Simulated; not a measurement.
# O8PH4Rb2, r2SCAN: a self-consistent calculation at fixed positions

Program: an electronic-structure code (development build), plane waves with its own PAW datasets. The cell is a crystal's, with a point defect. It was generated, and needn't be a real material.

## Input

Lengths are in Å, energies in eV and positions fractional. Keys for the starting density, mixing and convergence are left out.

```yaml
crystal:
  lattice:
    - [-0.063846, 5.539998, 3.783146]
    - [0.09523, -5.435567, 3.629253]
    - [5.535397, -0.132708, -3.682798]
  atoms:
    - { symbol: O, position: [0.28119, 0.056846, 0.063376] }
    - { symbol: O, position: [0.996827, 0.227232, 0.9543] }
    - { symbol: O, position: [0.966119, 0.224916, 0.442756] }
    - { symbol: O, position: [0.79683, 0.544467, 0.573915] }
    - { symbol: P, position: [0.002728, 0.002126, 0.997402] }
    - { symbol: H, position: [0.273952, 0.907087, 0.915566] }
    - { symbol: H, position: [0.994829, 0.360069, 0.077531] }
    - { symbol: H, position: [0.113251, 0.264094, 0.586626] }
    - { symbol: H, position: [0.649326, 0.51556, 0.407065] }
    - { symbol: Rb, position: [0.530174, 0.528627, 0.004765] }
    - { symbol: Rb, position: [0.274612, 0.786332, 0.510631] }
    - { symbol: O, position: [0.971342, 0.031862, 0.230264] }
    - { symbol: O, position: [0.801619, 0.731571, 0.760734] }
    - { symbol: O, position: [0.48733, 0.036941, 0.256899] }
    - { symbol: O, position: [0.776259, 0.224632, 0.717982] }
kpoints:
  mp_grid: { grid: [4, 4, 3], shift: [0.5, 0.0, 0.0] }
magnetization:
  spin_polarized: false
scf:
  occupations: { method: fermi_dirac }
  lower_state_search: "off"
hamiltonian:
  pseudopotentials: { kind: paw }
  xc: r2scan
basis:
  ecutwfc: 500
```

## Result

- Free energy: -11908.3707 eV per cell, -793.8914 eV per atom (its zero depends on the PAW datasets)
- Energy extrapolated to zero smearing: -11908.2753 eV per cell
- Valence electrons: 75
- k-points at the start of the run: 24
- Spin: not polarised

Electrons near each atom are the smooth valence density's integral over a sphere (radii in Å: O 0.95, P 1.39, H 0.66, Rb 1.40). The spheres may overlap, only waves up to 11 Å⁻¹ are summed, and the values aren't ionic charges.

| Atom | Electrons |
|---|---|
| O 1 | 5.86 |
| O 2 | 5.97 |
| O 3 | 5.69 |
| O 4 | 5.67 |
| P 5 | 8.33 |
| H 6 | 0.68 |
| H 7 | 0.89 |
| H 8 | 1.01 |
| H 9 | 0.77 |
| Rb 10 | 7.45 |
| Rb 11 | 7.45 |
| O 12 | 5.79 |
| O 13 | 5.87 |
| O 14 | 5.41 |
| O 15 | 5.35 |

Long-wave Fourier components of the smooth valence density, as its integral over the cell times exp(-iG·r), in electrons:

| h k l | d, Å | Re | Im |
|---|---|---|---|
| 0 0 1 | 5.549 | 3.15 | 0.14 |
| 1 -1 0 | 5.484 | 3.81 | -0.56 |
| 1 0 -1 | 5.448 | 9.55 | -8.00 |
| 1 0 0 | 5.407 | 10.5 | 6.70 |
| 0 1 0 | 5.373 | 10.3 | -7.02 |
| 0 1 -1 | 5.268 | 10.1 | 7.34 |
| 1 -1 -1 | 3.959 | 14.6 | 0.81 |
| 1 -1 1 | 3.845 | 17.2 | -0.66 |
| 1 1 -1 | 3.705 | 1.23 | 0.03 |
| 2 -1 -1 | 3.197 | -15.2 | 1.84 |
| 1 0 -2 | 3.192 | 2.34 | -15.1 |
| 0 1 1 | 3.191 | 1.21 | -16.4 |
| 1 0 1 | 3.167 | -13.5 | -1.38 |
| 2 -1 0 | 3.158 | 5.95 | 17.8 |

This state isn't known to be the ground state.
